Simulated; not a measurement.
# S4Br4As4, PBE: a self-consistent calculation at fixed positions

Program: an electronic-structure code (development build), plane waves with its own PAW datasets. The cell is a known structure type with other elements put in, then strained and with its atoms displaced. It was generated, and needn't be a real material.

## Input

Lengths are in Å, energies in eV and positions fractional. Keys for the starting density, mixing and convergence are left out.

```yaml
crystal:
  lattice:
    - [8.019486, 0.039665, -0.010216]
    - [0.018798, 3.790129, -0.016428]
    - [-0.609844, -0.041208, 8.824454]
  atoms:
    - { symbol: S, position: [0.095414, 0.044893, 0.18325] }
    - { symbol: S, position: [0.394074, 0.536323, 0.317661] }
    - { symbol: S, position: [0.905874, 0.958246, 0.81204] }
    - { symbol: S, position: [0.602146, 0.461721, 0.681297] }
    - { symbol: Br, position: [0.2749, 0.478905, 0.922482] }
    - { symbol: Br, position: [0.220474, 0.993224, 0.585369] }
    - { symbol: Br, position: [0.723092, 0.507973, 0.076411] }
    - { symbol: Br, position: [0.77893, 0.003132, 0.415891] }
    - { symbol: As, position: [0.366701, 0.146829, 0.141455] }
    - { symbol: As, position: [0.143203, 0.648522, 0.355598] }
    - { symbol: As, position: [0.647163, 0.84801, 0.867248] }
    - { symbol: As, position: [0.852649, 0.364668, 0.633789] }
kpoints:
  mp_grid: { grid: [3, 5, 2], shift: [0.0, 0.0, 0.0] }
magnetization:
  spin_polarized: false
scf:
  occupations: { method: fermi_dirac, width: 0.117 }
  lower_state_search: "off"
hamiltonian:
  pseudopotentials: { kind: paw }
  xc: pbe
basis:
  ecutwfc: 420
```

## Result

- Free energy: -34166.7599 eV per cell, -2847.2300 eV per atom (its zero depends on the PAW datasets)
- Energy extrapolated to zero smearing: -34166.7597 eV per cell
- Valence electrons: 112
- k-points at the start of the run: 16
- Spin: not polarised

Electrons near each atom are the smooth valence density's integral over a sphere (radii in Å: S 1.32, Br 1.40, As 1.40). The spheres may overlap, only waves up to 11 Å⁻¹ are summed, and the values aren't ionic charges.

| Atom | Electrons |
|---|---|
| S 1 | 5.48 |
| S 2 | 5.64 |
| S 3 | 5.48 |
| S 4 | 5.57 |
| Br 5 | 6.10 |
| Br 6 | 6.08 |
| Br 7 | 6.15 |
| Br 8 | 6.11 |
| As 9 | 14.24 |
| As 10 | 14.38 |
| As 11 | 14.29 |
| As 12 | 14.32 |

Long-wave Fourier components of the smooth valence density, as its integral over the cell times exp(-iG·r), in electrons:

| h k l | d, Å | Re | Im |
|---|---|---|---|
| 0 0 1 | 8.823 | 0.30 | -0.94 |
| 1 0 0 | 7.999 | -0.03 | 0.82 |
| 1 0 -1 | 6.145 | 12.9 | -0.32 |
| 1 0 1 | 5.730 | -48.9 | 0.59 |
| 0 0 2 | 4.412 | -8.93 | -0.27 |
| 2 0 0 | 4.000 | -21.2 | 0.10 |
| 1 0 -2 | 3.983 | -0.97 | 1.40 |
| 0 1 0 | 3.790 | -0.84 | 0.47 |
| 1 0 2 | 3.753 | -0.27 | 2.71 |
| 2 0 -1 | 3.743 | 0.41 | 0.72 |
| 2 0 1 | 3.550 | 1.21 | -2.30 |
| 0 1 -1 | 3.493 | 10.0 | 0.80 |
| 0 1 1 | 3.471 | 9.36 | -0.38 |
| 1 1 0 | 3.437 | -4.75 | 0.55 |

This state isn't known to be the ground state.
